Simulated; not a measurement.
# N4S4Sr2C4, PBE: a self-consistent calculation at fixed positions

Program: an electronic-structure code (development build), plane waves with its own PAW datasets. The cell is strained, with displaced atoms. It was generated, and needn't be a real material.

## Input

Lengths are in Å, energies in eV and positions fractional. Keys for the starting density, mixing and convergence are left out.

```yaml
crystal:
  lattice:
    - [5.093199, 3.418659, -0.011635]
    - [5.064728, -3.376333, 0.064934]
    - [0.145876, 0.095437, -8.010185]
  atoms:
    - { symbol: "N", position: [0.716573, 0.166975, 0.448383] }
    - { symbol: "N", position: [0.831218, 0.314139, 0.051321] }
    - { symbol: "N", position: [0.303851, 0.808762, 0.580613] }
    - { symbol: "N", position: [0.16121, 0.719962, 0.92549] }
    - { symbol: S, position: [0.230503, 0.342712, 0.346032] }
    - { symbol: S, position: [0.660384, 0.782944, 0.164081] }
    - { symbol: S, position: [0.763172, 0.64054, 0.656028] }
    - { symbol: S, position: [0.338641, 0.255138, 0.83148] }
    - { symbol: Sr, position: [0.101809, 0.902543, 0.235286] }
    - { symbol: Sr, position: [0.919569, 0.07278, 0.746258] }
    - { symbol: C, position: [0.519144, 0.2432, 0.406908] }
    - { symbol: C, position: [0.73636, 0.484957, 0.12025] }
    - { symbol: C, position: [0.495186, 0.761643, 0.598852] }
    - { symbol: C, position: [0.25, 0.511599, 0.883959] }
kpoints:
  mp_grid: { grid: [3, 3, 3], shift: [0.5, 0.0, 0.0] }
magnetization:
  spin_polarized: false
scf:
  occupations: { method: fermi_dirac }
  lower_state_search: "off"
hamiltonian:
  pseudopotentials: { kind: paw }
  xc: pbe
basis:
  ecutwfc: 420
```

## Result

- Free energy: -13240.8061 eV per cell, -945.7719 eV per atom (its zero depends on the PAW datasets)
- Energy extrapolated to zero smearing: -13240.8061 eV per cell
- Valence electrons: 80
- k-points at the start of the run: 14
- Spin: not polarised

Electrons near each atom are the smooth valence density's integral over a sphere (radii in Å: N 1.02, S 1.32, Sr 1.40, C 1.06). The spheres may overlap, only waves up to 11 Å⁻¹ are summed, and the values aren't ionic charges.

| Atom | Electrons |
|---|---|
| N 1 | 5.32 |
| N 2 | 5.46 |
| N 3 | 5.50 |
| N 4 | 5.27 |
| S 5 | 5.50 |
| S 6 | 5.52 |
| S 7 | 5.74 |
| S 8 | 5.95 |
| Sr 9 | 7.93 |
| Sr 10 | 7.98 |
| C 11 | 4.70 |
| C 12 | 4.95 |
| C 13 | 5.16 |
| C 14 | 4.93 |

Long-wave Fourier components of the smooth valence density, as the integral over the cell of the density times exp(-iG·r), in electrons:

| h k l | d, Å | Re | Im |
|---|---|---|---|
| 0 0 1 | 8.009 | -0.61 | 1.68 |
| 1 0 0 | 5.668 | 3.83 | -0.30 |
| 0 1 0 | 5.626 | 3.09 | 1.29 |
| 1 1 0 | 5.079 | 11.9 | 0.12 |
| 1 0 1 | 4.685 | 10.9 | -0.35 |
| 0 1 -1 | 4.630 | -5.19 | 1.05 |
| 0 1 1 | 4.578 | -8.53 | 0.44 |
| 1 0 -1 | 4.570 | 6.01 | -1.23 |
| 1 1 1 | 4.314 | -0.35 | 1.20 |
| 1 1 -1 | 4.264 | 1.63 | -1.58 |
| 0 0 2 | 4.005 | -4.81 | -1.73 |
| 1 -1 0 | 3.397 | -0.82 | -0.14 |
| 1 0 2 | 3.312 | 5.96 | 2.82 |
| 0 1 -2 | 3.281 | -21.3 | -0.72 |

This state isn't known to be the ground state.
